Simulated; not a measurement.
# Ce2B4Ru3, PBE: a self-consistent calculation at fixed positions

Program: an electronic-structure code (development build), plane waves with its own PAW datasets. The cell is a crystal's, with a point defect. It was generated, and needn't be a real material.

## Input

Lengths are in Å, energies in eV and positions fractional. Keys for the starting density, mixing and convergence are left out.

```yaml
crystal:
  lattice:
    - [-3.127328, 4.415965, 0.009139]
    - [3.236092, 0.088005, 4.728183]
    - [3.203943, 4.47083, 0.100297]
  atoms:
    - { symbol: Ce, position: [0.252068, 0.499168, 0.251827] }
    - { symbol: B, position: [0.579823, 0.506238, 0.566859] }
    - { symbol: B, position: [0.928517, 0.497774, 0.92856] }
    - { symbol: B, position: [0.317845, 0.008405, 0.312149] }
    - { symbol: B, position: [0.681843, 0.998784, 0.683957] }
    - { symbol: Ce, position: [0.003643, 0.002468, 0.005235] }
    - { symbol: Ru, position: [0.881738, 0.770186, 0.619391] }
    - { symbol: Ru, position: [0.361381, 0.719152, 0.638773] }
    - { symbol: Ru, position: [0.635952, 0.2698, 0.363959] }
kpoints:
  mp_grid: { grid: [4, 4, 4], shift: [0.5, 0.0, 0.0] }
magnetization:
  spin_polarized: false
scf:
  occupations: { method: fermi_dirac }
  lower_state_search: "off"
hamiltonian:
  pseudopotentials: { kind: paw }
  xc: pbe
basis:
  ecutwfc: 420
```

## Result

- Free energy: -31412.3953 eV per cell, -3490.2661 eV per atom (its zero depends on the PAW datasets)
- Energy extrapolated to zero smearing: -31412.2173 eV per cell
- Valence electrons: 84
- k-points at the start of the run: 32
- Spin: not polarised

Electrons near each atom are the smooth valence density's integral over a sphere (radii in Å: Ce 1.40, B 1.15, Ru 1.40). The spheres may overlap, only waves up to 11 Å⁻¹ are summed, and the values aren't ionic charges.

| Atom | Electrons |
|---|---|
| Ce 1 | 9.45 |
| B 2 | 3.19 |
| B 3 | 3.31 |
| B 4 | 3.09 |
| B 5 | 3.14 |
| Ce 6 | 9.38 |
| Ru 7 | 15.91 |
| Ru 8 | 15.94 |
| Ru 9 | 15.84 |

Long-wave Fourier components of the smooth valence density, as its integral over the cell times exp(-iG·r), in electrons:

| h k l | d, Å | Re | Im |
|---|---|---|---|
| 0 1 0 | 4.680 | -2.53 | 12.4 |
| 0 1 1 | 4.619 | -20.4 | -3.18 |
| 1 -1 0 | 4.505 | -0.69 | -2.13 |
| 1 0 0 | 4.471 | -1.44 | 2.68 |
| 0 0 1 | 4.470 | -19.9 | 2.73 |
| 1 0 1 | 4.442 | 12.3 | -0.23 |
| 1 1 1 | 3.263 | 1.68 | -10.8 |
| 1 -1 1 | 3.183 | 1.36 | 9.75 |
| 1 -1 -1 | 3.164 | 10.1 | -0.56 |
| 0 2 1 | 2.721 | 22.4 | -9.35 |
| 1 -2 0 | 2.675 | 12.9 | -10.9 |
| 1 -2 -1 | 2.658 | 7.44 | 8.64 |
| 1 1 0 | 2.653 | 12.3 | 10.1 |
| 0 1 -1 | 2.631 | 22.1 | -8.78 |

This state isn't known to be the ground state.
